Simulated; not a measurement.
# K2O4Pr2, PBE: a self-consistent calculation at fixed positions

Program: an electronic-structure code (development build), plane waves with its own PAW datasets. The cell matches entry 1527249 of the Crystallography Open Database, at 1.006 times its volume per atom.

## Input

Lengths are in Å, energies in eV and positions fractional. Keys for the starting density, mixing and convergence are left out.

```yaml
crystal:
  lattice:
    - [1.82333474, -1.0526953, 12.45612132]
    - [-1.82333474, 1.05270532, 6.22806066]
    - [1.82333474, 3.15810594, 0.0]
  atoms:
    - { symbol: K, position: [0.0, 0.0, 0.0] }
    - { symbol: K, position: [0.5, 0.0, 0.5] }
    - { symbol: O, position: [0.23, 0.23, 0.0] }
    - { symbol: O, position: [0.73, 0.23, 0.5] }
    - { symbol: O, position: [0.27, 0.77, 0.5] }
    - { symbol: O, position: [0.77, 0.77, 0.0] }
    - { symbol: Pr, position: [0.0, 0.5, 0.5], spin: 2.0 }
    - { symbol: Pr, position: [0.5, 0.5, 0.0], spin: 2.0 }
kpoints:
  mp_grid: { grid: [3, 6, 5], shift: [0.0, 0.0, 0.0] }
magnetization:
  spin_polarized: true
scf:
  occupations: { method: gaussian, width: 0.0284 }
hamiltonian:
  pseudopotentials: { kind: paw }
  xc: pbe
total_charge: -1
basis:
  ecutwfc: 420
```

## Result

- Free energy: -19214.1704 eV per cell, -2401.7713 eV per atom (its zero depends on the PAW datasets)
- Energy extrapolated to zero smearing: -19214.1695 eV per cell
- Valence electrons: 69
- k-points at the start of the run: 46 (the crystal's symmetry wasn't imposed)
- Spin: collinear
- Total spin moment of the cell: about 5.0 μB

Electrons near each atom are the smooth valence density's integral over a sphere (radii in Å: K 1.40, O 0.95, Pr 1.40). The spheres may overlap, only waves up to 11 Å⁻¹ are summed, and the values aren't ionic charges. The spin moments are the program's own, from other spheres that don't overlap.

| Atom | Electrons | Spin moment, μB |
|---|---|---|
| K 1 | 7.93 | 0.03 |
| K 2 | 7.93 | 0.03 |
| O 3 | 5.65 | -0.03 |
| O 4 | 5.65 | -0.03 |
| O 5 | 5.65 | -0.03 |
| O 6 | 5.65 | -0.03 |
| Pr 7 | 10.67 | 2.09 |
| Pr 8 | 10.67 | 2.09 |

Long-wave Fourier components of the smooth valence density, as its integral over the cell times exp(-iG·r), in electrons:

| h k l | d, Å | Re | Im |
|---|---|---|---|
| 2 1 0 | 6.228 | -14.2 | 0.00 |
| 4 2 0 | 3.114 | 8.74 | 0.00 |
| 1 0 1 | 3.114 | 0.76 | 0.00 |
| 0 1 0 | 3.114 | 0.77 | 0.00 |
| 1 0 -1 | 3.114 | 0.76 | 0.00 |
| 2 0 0 | 2.992 | 3.80 | 0.00 |
| 1 1 -1 | 2.992 | 3.79 | 0.00 |
| 1 1 1 | 2.992 | 3.79 | 0.00 |
| 3 1 1 | 2.616 | 32.6 | 0.00 |
| 2 2 0 | 2.616 | 32.6 | 0.00 |
| 3 1 -1 | 2.616 | 32.6 | 0.00 |
| 3 2 1 | 2.412 | 8.87 | 0.00 |
| 4 1 0 | 2.412 | 8.88 | 0.00 |
| 3 2 -1 | 2.412 | 8.87 | 0.00 |

This state isn't known to be the ground state. An open f shell has many self-consistent states, and a run often ends in a higher one.
